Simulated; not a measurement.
# BaRhO3, r2SCAN with spin-orbit coupling: a self-consistent calculation at fixed positions

Program: an electronic-structure code (development build), plane waves with its own PAW datasets. The cell is a known structure type with other elements put in, then strained and with its atoms displaced. It was generated, and needn't be a real material.

## Input

Lengths are in Å, energies in eV and positions fractional. Keys for the starting density, mixing and convergence are left out.

```yaml
crystal:
  lattice:
    - [3.96764, -0.011422, 0.000276]
    - [-0.011422, 3.953272, -0.012211]
    - [0.000276, -0.012211, 3.959803]
  atoms:
    - { symbol: Ba, position: [0.500252, 0.482373, 0.460973] }
    - { symbol: Rh, position: [0.036811, 0.989778, 0.01536] }
    - { symbol: O, position: [0.038746, 0.568659, 0.004919] }
    - { symbol: O, position: [0.544016, 0.035545, 0.06221] }
    - { symbol: O, position: [0.015138, 0.993081, 0.521662] }
kpoints:
  mp_grid: { grid: [5, 5, 5], shift: [0.0, 0.5, 0.5] }
magnetization:
  noncollinear: true
  spin_orbit: true
scf:
  occupations: { method: fermi_dirac }
hamiltonian:
  pseudopotentials: { kind: paw_fr }
  xc: r2scan
basis:
  ecutwfc: 500
```

## Result

- Free energy: -14064.6831 eV per cell, -2812.9366 eV per atom (its zero depends on the PAW datasets)
- Energy extrapolated to zero smearing: -14064.6210 eV per cell
- Valence electrons: 45
- k-points at the start of the run: 63
- Spin: spinor wavefunctions, with every site's spin moment under 0.01 μB

Electrons near each atom are the smooth valence density's integral over a sphere (radii in Å: Ba 1.40, Rh 1.40, O 0.95). The spheres may overlap, only waves up to 11 Å⁻¹ are summed, and the values aren't ionic charges.

| Atom | Electrons |
|---|---|
| Ba 1 | 7.51 |
| Rh 2 | 17.38 |
| O 3 | 5.92 |
| O 4 | 5.76 |
| O 5 | 5.74 |

Long-wave Fourier components of the smooth valence density, as its integral over the cell times exp(-iG·r), in electrons:

| h k l | d, Å | Re | Im |
|---|---|---|---|
| 1 0 0 | 3.968 | 12.1 | -3.19 |
| 0 0 1 | 3.960 | 12.2 | -3.90 |
| 0 1 0 | 3.953 | 12.9 | 1.45 |
| 1 -1 0 | 2.808 | 8.21 | -4.41 |
| 0 1 -1 | 2.806 | 8.80 | 2.81 |
| 1 0 1 | 2.803 | 8.83 | 0.03 |
| 1 0 -1 | 2.803 | 8.32 | -3.66 |
| 1 1 0 | 2.792 | 9.85 | 3.21 |
| 0 1 1 | 2.789 | 8.04 | 0.54 |
| 1 -1 1 | 2.296 | -4.55 | -1.39 |
| 1 1 -1 | 2.287 | -3.69 | 1.92 |
| 1 -1 -1 | 2.286 | -4.20 | -3.01 |
| 1 1 1 | 2.277 | -2.32 | 3.14 |
| 2 0 0 | 1.984 | 14.8 | -6.48 |

A later search on this cell and these settings reached a state 5.5 meV per atom lower, so the state above isn't the ground state.
